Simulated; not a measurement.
# Ba2O6NaPb, LDA: a self-consistent calculation at fixed positions

Program: an electronic-structure code (development build), plane waves with its own PAW datasets. The cell is a known structure type with other elements put in, at an estimated volume. It was generated, and needn't be a real material.

## Input

Lengths are in Å, energies in eV and positions fractional. Keys for the starting density, mixing and convergence are left out.

```yaml
crystal:
  lattice:
    - [0.0, 4.27444, 4.27444]
    - [4.27444, 0.0, 4.27444]
    - [4.27444, 4.27444, 0.0]
  atoms:
    - { symbol: Ba, position: [0.25, 0.25, 0.25] }
    - { symbol: Ba, position: [0.75, 0.75, 0.75] }
    - { symbol: O, position: [0.7744, 0.2256, 0.2256] }
    - { symbol: O, position: [0.2256, 0.7744, 0.2256] }
    - { symbol: O, position: [0.2256, 0.7744, 0.7744] }
    - { symbol: O, position: [0.7744, 0.2256, 0.7744] }
    - { symbol: O, position: [0.2256, 0.2256, 0.7744] }
    - { symbol: O, position: [0.7744, 0.7744, 0.2256] }
    - { symbol: Na, position: [0.5, 0.5, 0.5] }
    - { symbol: Pb, position: [0.0, 0.0, 0.0] }
kpoints:
  mp_grid: { grid: [4, 4, 4], shift: [0.0, 0.0, 0.0] }
magnetization:
  spin_polarized: false
scf:
  occupations: { method: cold, width: 0.0128 }
  lower_state_search: "off"
hamiltonian:
  pseudopotentials: { kind: paw }
  xc: lda
basis:
  ecutwfc: 420
```

## Result

- Free energy: -27956.6474 eV per cell, -2795.6647 eV per atom (its zero depends on the PAW datasets)
- Energy extrapolated to zero smearing: -27956.6472 eV per cell
- Valence electrons: 79
- k-points at the start of the run: 8
- Spin: not polarised

Electrons near each atom are the smooth valence density's integral over a sphere (radii in Å: Ba 1.40, O 0.95, Na 1.40, Pb 1.40). The spheres may overlap, only waves up to 11 Å⁻¹ are summed, and the values aren't ionic charges.

| Atom | Electrons |
|---|---|
| Ba 1 | 7.30 |
| Ba 2 | 7.30 |
| O 3 | 5.59 |
| O 4 | 5.59 |
| O 5 | 5.59 |
| O 6 | 5.59 |
| O 7 | 5.59 |
| O 8 | 5.59 |
| Na 9 | 8.48 |
| Pb 10 | 13.55 |

Long-wave Fourier components of the smooth valence density, as its integral over the cell times exp(-iG·r), in electrons:

| h k l | d, Å | Re | Im |
|---|---|---|---|
| 0 0 1 | 4.936 | 7.76 | 0.00 |
| 0 1 0 | 4.936 | 7.76 | 0.00 |
| 1 0 0 | 4.936 | 7.76 | 0.00 |
| 1 1 1 | 4.936 | 7.76 | 0.00 |
| 0 1 1 | 4.274 | 17.1 | 0.00 |
| 1 0 1 | 4.274 | 17.1 | 0.00 |
| 1 1 0 | 4.274 | 17.1 | 0.00 |
| 0 1 -1 | 3.022 | 12.8 | 0.00 |
| 1 0 -1 | 3.022 | 12.8 | 0.00 |
| 1 1 2 | 3.022 | 12.8 | 0.00 |
| 1 2 1 | 3.022 | 12.8 | 0.00 |
| 1 -1 0 | 3.022 | 12.8 | 0.00 |
| 2 1 1 | 3.022 | 12.8 | 0.00 |
| 0 1 2 | 2.578 | -1.12 | 0.00 |

This state isn't known to be the ground state.
